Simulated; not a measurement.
# GaMn3C, a composed functional: a self-consistent calculation at fixed positions

Program: an electronic-structure code (development build), plane waves with its own PAW datasets. The cell is strained, with displaced atoms. It was generated, and needn't be a real material.

## Input

Lengths are in Å, energies in eV and positions fractional. Keys for the starting density, mixing and convergence are left out.

```yaml
crystal:
  lattice:
    - [3.741572, 0.023763, -0.041602]
    - [0.023763, 3.754747, 0.016882]
    - [-0.041602, 0.016882, 3.914884]
  atoms:
    - { symbol: Ga, position: [0.015604, 0.00801, 0.005338] }
    - { symbol: Mn, position: [0.997615, 0.499176, 0.49401] }
    - { symbol: Mn, position: [0.489378, 0.006466, 0.500693] }
    - { symbol: Mn, position: [0.49416, 0.493516, 0.994056] }
    - { symbol: C, position: [0.49406, 0.49709, 0.507091] }
kpoints:
  mp_grid: { grid: [5, 5, 5], shift: [0.0, 0.0, 0.5] }
magnetization:
  spin_polarized: false
scf:
  occupations: { method: cold, width: 0.0486 }
  lower_state_search: "off"
hamiltonian:
  pseudopotentials: { kind: paw }
  xc:
    exchange: { pbe: { weight: 1.0, kappa: 1.098, mu: 0.1207 } }
    correlation: lda
basis:
  ecutwfc: 420
```

## Result

- Free energy: -15693.9330 eV per cell, -3138.7866 eV per atom (its zero depends on the PAW datasets)
- Energy extrapolated to zero smearing: -15693.9330 eV per cell
- Valence electrons: 62
- k-points at the start of the run: 63
- Spin: not polarised

Electrons near each atom are the smooth valence density's integral over a sphere (radii in Å: Ga 1.40, Mn 1.40, C 1.06). The spheres may overlap, only waves up to 11 Å⁻¹ are summed, and the values aren't ionic charges.

| Atom | Electrons |
|---|---|
| Ga 1 | 12.31 |
| Mn 2 | 15.38 |
| Mn 3 | 15.36 |
| Mn 4 | 15.19 |
| C 5 | 4.46 |

Long-wave Fourier components of the smooth valence density, as its integral over the cell times exp(-iG·r), in electrons:

| h k l | d, Å | Re | Im |
|---|---|---|---|
| 0 0 1 | 3.914 | -4.60 | -0.16 |
| 0 1 0 | 3.754 | -4.49 | -1.60 |
| 1 0 0 | 3.741 | -4.48 | -2.15 |
| 1 0 -1 | 2.734 | 0.90 | 0.56 |
| 0 1 1 | 2.722 | 0.94 | -0.69 |
| 0 1 -1 | 2.697 | 0.93 | 0.01 |
| 1 0 1 | 2.675 | 0.87 | -1.77 |
| 1 1 0 | 2.667 | 0.81 | -0.83 |
| 1 -1 0 | 2.633 | 0.96 | -1.54 |
| 1 1 -1 | 2.213 | 30.6 | -0.59 |
| 1 -1 -1 | 2.207 | 30.5 | 0.14 |
| 1 1 1 | 2.195 | 30.2 | 0.23 |
| 1 -1 1 | 2.163 | 30.0 | 0.93 |
| 0 0 2 | 1.957 | 29.9 | 0.47 |

This state isn't known to be the ground state.
